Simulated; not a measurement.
# NiV3, r2SCAN +U: a self-consistent calculation at fixed positions

Program: an electronic-structure code (development build), plane waves with its own PAW datasets. The cell is a crystal's, with a point defect. It was generated, and needn't be a real material.

## Input

Lengths are in Å, energies in eV and positions fractional. Keys for the starting density, mixing and convergence are left out.

```yaml
crystal:
  lattice:
    - [3.779305, 0.025959, -0.000419]
    - [0.025959, 3.741505, -0.004941]
    - [-0.000419, -0.004941, 3.8312]
  atoms:
    - { symbol: Ni, position: [0.992196, 0.482353, 0.491515] }
    - { symbol: V, position: [0.504553, 0.997917, 0.491307] }
    - { symbol: V, position: [0.501468, 0.508953, 0.00518] }
    - { symbol: V, position: [0.99833, 0.001229, 0.000932] }
kpoints:
  mp_grid: { grid: [5, 5, 5], shift: [0.0, 0.5, 0.0] }
magnetization:
  spin_polarized: false
scf:
  occupations: { method: fermi_dirac }
  lower_state_search: "off"
hamiltonian:
  pseudopotentials: { kind: paw }
  xc: r2scan
  hubbard:
    projectors: all-electron-ortho-atomic
    sites:
      - { species: Ni, l: d, u_eff: 2.23 }
      - { species: V, l: d, u_eff: 3.87 }
basis:
  ecutwfc: 500
```

## Result

- Free energy: -14582.0307 eV per cell, -3645.5077 eV per atom (its zero depends on the PAW datasets)
- Energy extrapolated to zero smearing: -14581.9608 eV per cell
- Valence electrons: 57
- k-points at the start of the run: 63
- Spin: not polarised

Electrons near each atom are the smooth valence density's integral over a sphere (radii in Å: Ni 1.38, V 1.40). The spheres may overlap, only waves up to 11 Å⁻¹ are summed, and the values aren't ionic charges.

| Atom | Electrons |
|---|---|
| Ni 1 | 17.99 |
| V 2 | 12.32 |
| V 3 | 12.34 |
| V 4 | 12.32 |

Eigenvalues of the Hubbard occupation matrices (for one spin):

- Ni 1 3d: 0.87 0.88 0.89 0.90 0.91
- V 2 3d: 0.17 0.27 0.29 0.44 0.77
- V 3 3d: 0.17 0.23 0.30 0.53 0.72
- V 4 3d: 0.17 0.26 0.30 0.45 0.75

Long-wave Fourier components of the smooth valence density, as the integral over the cell of the density times exp(-iG·r), in electrons:

| h k l | d, Å | Re | Im |
|---|---|---|---|
| 0 0 1 | 3.831 | -5.32 | -1.72 |
| 1 0 0 | 3.779 | 5.35 | 1.21 |
| 0 1 0 | 3.741 | -5.27 | -1.07 |
| 1 0 -1 | 2.691 | -5.42 | -0.63 |
| 1 0 1 | 2.690 | -5.32 | -0.76 |
| 0 1 -1 | 2.680 | 5.32 | 1.24 |
| 1 1 0 | 2.677 | -5.17 | -2.42 |
| 0 1 1 | 2.673 | 5.26 | 2.16 |
| 1 -1 0 | 2.640 | -5.42 | 1.61 |
| 1 1 -1 | 2.197 | 30.0 | 0.60 |
| 1 1 1 | 2.192 | 29.7 | 2.00 |
| 1 -1 1 | 2.176 | 29.8 | 0.16 |
| 1 -1 -1 | 2.172 | 29.6 | -1.24 |
| 0 0 2 | 1.916 | 26.0 | 1.22 |

This state isn't known to be the ground state. Spin polarisation was switched off, and a magnetic state may lie much lower.
